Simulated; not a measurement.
# Na15Cl16, r2SCAN: a self-consistent calculation at fixed positions

Program: an electronic-structure code (development build), plane waves with its own PAW datasets. The cell is a crystal's, with a point defect. It was generated, and needn't be a real material.

## Input

Lengths are in Å, energies in eV and positions fractional. Keys for the starting density, mixing and convergence are left out.

```yaml
crystal:
  lattice:
    - [-5.65345091, 5.65345091, 5.65345091]
    - [5.65345091, -5.65345091, 5.65345091]
    - [5.65345091, 5.65345091, -5.65345091]
  atoms:
    - { symbol: Na, position: [0.0, 0.25, 0.75] }
    - { symbol: Na, position: [0.0, 0.5, 0.5] }
    - { symbol: Na, position: [0.0, 0.75, 0.25] }
    - { symbol: Na, position: [0.25, 0.0, 0.75] }
    - { symbol: Na, position: [0.25, 0.25, 0.5] }
    - { symbol: Na, position: [0.25, 0.5, 0.25] }
    - { symbol: Na, position: [0.25, 0.75, 0.0] }
    - { symbol: Na, position: [0.5, 0.0, 0.5] }
    - { symbol: Na, position: [0.5, 0.25, 0.25] }
    - { symbol: Na, position: [0.5, 0.5, 0.0] }
    - { symbol: Na, position: [0.5, 0.75, 0.75] }
    - { symbol: Na, position: [0.75, 0.0, 0.25] }
    - { symbol: Na, position: [0.75, 0.25, 0.0] }
    - { symbol: Na, position: [0.75, 0.5, 0.75] }
    - { symbol: Na, position: [0.75, 0.75, 0.5] }
    - { symbol: Cl, position: [0.5, 0.5, 0.5] }
    - { symbol: Cl, position: [0.5, 0.75, 0.25] }
    - { symbol: Cl, position: [0.5, 0.0, 0.0] }
    - { symbol: Cl, position: [0.5, 0.25, 0.75] }
    - { symbol: Cl, position: [0.75, 0.5, 0.25] }
    - { symbol: Cl, position: [0.741029313, 0.741029313, 0.0], spin: 0.1667 }
    - { symbol: Cl, position: [0.741029313, 0.0, 0.741029313], spin: 0.1667 }
    - { symbol: Cl, position: [0.75, 0.25, 0.5] }
    - { symbol: Cl, position: [0.0, 0.5, 0.0] }
    - { symbol: Cl, position: [0.0, 0.741029313, 0.741029313], spin: 0.1667 }
    - { symbol: Cl, position: [0.0, 0.0, 0.5] }
    - { symbol: Cl, position: [0.0, 0.258970687, 0.258970687], spin: 0.1667 }
    - { symbol: Cl, position: [0.25, 0.5, 0.75] }
    - { symbol: Cl, position: [0.25, 0.75, 0.5] }
    - { symbol: Cl, position: [0.258970687, 0.0, 0.258970687], spin: 0.1667 }
    - { symbol: Cl, position: [0.258970687, 0.258970687, 0.0], spin: 0.1667 }
kpoints:
  mp_grid: { grid: [3, 3, 3], shift: [0.5, 0.5, 0.5] }
magnetization:
  spin_polarized: true
scf:
  occupations: { method: fermi_dirac, width: 0.0165 }
hamiltonian:
  pseudopotentials: { kind: paw }
  xc: r2scan
basis:
  ecutwfc: 500
```

## Result

- Free energy: -39726.9977 eV per cell, -1281.5161 eV per atom (its zero depends on the PAW datasets)
- Energy extrapolated to zero smearing: -39726.9829 eV per cell
- Valence electrons: 247
- k-points at the start of the run: 4
- Spin: collinear

Electrons near each atom are the smooth valence density's integral over a sphere (radii in Å: Na 1.40, Cl 1.28). The spheres may overlap, only waves up to 11 Å⁻¹ are summed, and the values aren't ionic charges. The spin moments are the program's own, from other spheres that don't overlap.

| Atom | Electrons | Spin moment, μB |
|---|---|---|
| Na 1 | 8.24 | 0.00 |
| Na 2 | 8.27 | 0.00 |
| Na 3 | 8.24 | 0.00 |
| Na 4 | 8.24 | 0.00 |
| Na 5 | 8.24 | 0.00 |
| Na 6 | 8.24 | 0.00 |
| Na 7 | 8.24 | 0.00 |
| Na 8 | 8.27 | 0.00 |
| Na 9 | 8.24 | 0.00 |
| Na 10 | 8.27 | 0.00 |
| Na 11 | 8.24 | 0.00 |
| Na 12 | 8.24 | 0.00 |
| Na 13 | 8.24 | 0.00 |
| Na 14 | 8.24 | 0.00 |
| Na 15 | 8.24 | 0.00 |
| Cl 16 | 6.25 | 0.02 |
| Cl 17 | 6.24 | 0.04 |
| Cl 18 | 6.25 | 0.02 |
| Cl 19 | 6.24 | 0.04 |
| Cl 20 | 6.24 | 0.04 |
| Cl 21 | 6.21 | 0.10 |
| Cl 22 | 6.21 | 0.10 |
| Cl 23 | 6.24 | 0.04 |
| Cl 24 | 6.25 | 0.02 |
| Cl 25 | 6.21 | 0.10 |
| Cl 26 | 6.25 | 0.02 |
| Cl 27 | 6.21 | 0.10 |
| Cl 28 | 6.24 | 0.04 |
| Cl 29 | 6.24 | 0.04 |
| Cl 30 | 6.21 | 0.10 |
| Cl 31 | 6.21 | 0.10 |

Long-wave Fourier components of the smooth valence density, as its integral over the cell times exp(-iG·r), in electrons:

| h k l | d, Å | Re | Im |
|---|---|---|---|
| 0 0 1 | 7.995 | -9.79 | 0.00 |
| 0 1 0 | 7.995 | -9.79 | 0.00 |
| 0 1 -1 | 7.995 | -9.79 | 0.00 |
| 1 0 0 | 7.995 | -9.79 | 0.00 |
| 1 0 -1 | 7.995 | -9.79 | 0.00 |
| 1 -1 0 | 7.995 | -9.79 | 0.00 |
| 1 1 -1 | 5.654 | -7.80 | 0.00 |
| 1 -1 1 | 5.654 | -7.80 | 0.00 |
| 1 -1 -1 | 5.654 | -7.80 | 0.00 |
| 0 1 1 | 4.616 | -8.72 | 0.00 |
| 0 1 -2 | 4.616 | -8.72 | 0.00 |
| 0 2 -1 | 4.616 | -8.72 | 0.00 |
| 1 0 1 | 4.616 | -8.72 | 0.00 |
| 1 0 -2 | 4.616 | -8.72 | 0.00 |

This state isn't known to be the ground state.
